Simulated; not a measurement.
# CoOs, a composed functional: a self-consistent calculation at fixed positions

Program: an electronic-structure code (development build), plane waves with its own PAW datasets. The cell is a known structure type with other elements put in, then strained and with its atoms displaced. It was generated, and needn't be a real material.

## Input

Lengths are in Å, energies in eV and positions fractional. Keys for the starting density, mixing and convergence are left out.

```yaml
crystal:
  lattice:
    - [2.922267, -0.034085, -0.00923]
    - [-0.034085, 3.060251, 0.035533]
    - [-0.00923, 0.035533, 2.933015]
  atoms:
    - { symbol: Co, position: [0.011716, 0.935136, 0.935782] }
    - { symbol: Os, position: [0.506689, 0.489123, 0.51621] }
kpoints:
  mp_grid: { grid: [6, 6, 6], shift: [0.5, 0.0, 0.5] }
magnetization:
  spin_polarized: false
scf:
  occupations: { method: fermi_dirac }
  lower_state_search: "off"
hamiltonian:
  pseudopotentials: { kind: paw }
  xc: { exchange: { b88: 0.41, pbe: 0.59 }, correlation: pbe }
basis:
  ecutwfc: 420
```

## Result

- Free energy: -16528.6871 eV per cell, -8264.3435 eV per atom (its zero depends on the PAW datasets)
- Energy extrapolated to zero smearing: -16528.6215 eV per cell
- Valence electrons: 33
- k-points at the start of the run: 108
- Spin: not polarised

Electrons near each atom are the smooth valence density's integral over a sphere (radii in Å: Co 1.39, Os 1.40). The spheres may overlap, only waves up to 11 Å⁻¹ are summed, and the values aren't ionic charges.

| Atom | Electrons |
|---|---|
| Co 1 | 17.26 |
| Os 2 | 14.93 |

Long-wave Fourier components of the smooth valence density, as its integral over the cell times exp(-iG·r), in electrons:

| h k l | d, Å | Re | Im |
|---|---|---|---|
| 0 1 0 | 3.059 | 2.47 | 4.45 |
| 0 0 1 | 2.932 | 2.68 | 5.84 |
| 1 0 0 | 2.922 | 3.62 | -0.55 |
| 0 1 1 | 2.142 | 12.7 | 7.13 |
| 1 -1 0 | 2.137 | 14.6 | -5.29 |
| 0 1 -1 | 2.092 | 15.3 | 0.96 |
| 1 1 0 | 2.089 | 14.8 | 3.39 |
| 1 0 -1 | 2.076 | 14.1 | -4.20 |
| 1 0 1 | 2.064 | 14.5 | 2.41 |
| 1 -1 -1 | 1.744 | 1.47 | -6.44 |
| 1 1 1 | 1.711 | 2.42 | 5.78 |
| 1 -1 1 | 1.710 | 4.60 | 0.14 |
| 1 1 -1 | 1.692 | 4.55 | -1.01 |
| 0 2 0 | 1.530 | 7.65 | 5.65 |

This state isn't known to be the ground state.
